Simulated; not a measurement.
# Pd3Se8P2, r2SCAN: a self-consistent calculation at fixed positions

Program: an electronic-structure code (development build), plane waves with its own PAW datasets. The cell is a known structure type with other elements put in, at an estimated volume. It was generated, and needn't be a real material.

## Input

Lengths are in Å, energies in eV and positions fractional. Keys for the starting density, mixing and convergence are left out.

```yaml
crystal:
  lattice:
    - [7.088304, 0.0, 0.0]
    - [-3.544152, 6.138652, 0.0]
    - [0.0, 0.0, 7.506178]
  atoms:
    - { symbol: Pd, position: [0.5, 0.0, 0.0] }
    - { symbol: Pd, position: [0.0, 0.5, 0.0] }
    - { symbol: Pd, position: [0.5, 0.5, 0.0] }
    - { symbol: Se, position: [0.174, 0.826, 0.177] }
    - { symbol: Se, position: [0.174, 0.348, 0.177] }
    - { symbol: Se, position: [0.652, 0.826, 0.177] }
    - { symbol: Se, position: [0.826, 0.174, 0.823] }
    - { symbol: Se, position: [0.348, 0.174, 0.823] }
    - { symbol: Se, position: [0.826, 0.652, 0.823] }
    - { symbol: P, position: [0.3333, 0.6667, 0.3] }
    - { symbol: P, position: [0.6667, 0.3333, 0.7] }
    - { symbol: Se, position: [0.3333, 0.6667, 0.58] }
    - { symbol: Se, position: [0.6667, 0.3333, 0.42] }
kpoints:
  mp_grid: { grid: [3, 3, 3], shift: [0.0, 0.0, 0.5] }
magnetization:
  spin_polarized: false
scf:
  occupations: { method: gaussian, width: 0.0344 }
  lower_state_search: "off"
hamiltonian:
  pseudopotentials: { kind: paw }
  xc: r2scan
basis:
  ecutwfc: 500
```

## Result

- Free energy: -66302.9457 eV per cell, -5100.2266 eV per atom (its zero depends on the PAW datasets)
- Energy extrapolated to zero smearing: -66302.9457 eV per cell
- Valence electrons: 192
- k-points at the start of the run: 10
- Spin: not polarised

Electrons near each atom are the smooth valence density's integral over a sphere (radii in Å: Pd 1.40, Se 1.40, P 1.39). The spheres may overlap, only waves up to 11 Å⁻¹ are summed, and the values aren't ionic charges.

| Atom | Electrons |
|---|---|
| Pd 1 | 17.55 |
| Pd 2 | 17.55 |
| Pd 3 | 17.55 |
| Se 4 | 15.32 |
| Se 5 | 15.32 |
| Se 6 | 15.32 |
| Se 7 | 15.32 |
| Se 8 | 15.32 |
| Se 9 | 15.32 |
| P 10 | 5.44 |
| P 11 | 5.44 |
| Se 12 | 15.11 |
| Se 13 | 15.11 |

Long-wave Fourier components of the smooth valence density, as its integral over the cell times exp(-iG·r), in electrons:

| h k l | d, Å | Re | Im |
|---|---|---|---|
| 0 0 1 | 7.506 | 60.4 | 0.00 |
| 0 1 0 | 6.139 | -24.6 | 0.00 |
| 1 0 0 | 6.139 | -24.6 | 0.00 |
| 1 -1 0 | 6.139 | -24.6 | 0.00 |
| 0 1 1 | 4.752 | 18.8 | 0.00 |
| 0 1 -1 | 4.752 | -15.1 | 0.00 |
| 1 0 1 | 4.752 | -15.1 | 0.00 |
| 1 0 -1 | 4.752 | 18.8 | 0.00 |
| 1 -1 1 | 4.752 | 18.9 | 0.00 |
| 1 -1 -1 | 4.752 | -15.1 | 0.00 |
| 0 0 2 | 3.753 | 5.27 | 0.00 |
| 1 1 0 | 3.544 | -8.11 | 0.00 |
| 1 -2 0 | 3.544 | -8.11 | 0.00 |
| 2 -1 0 | 3.544 | -8.11 | 0.00 |

This state isn't known to be the ground state.
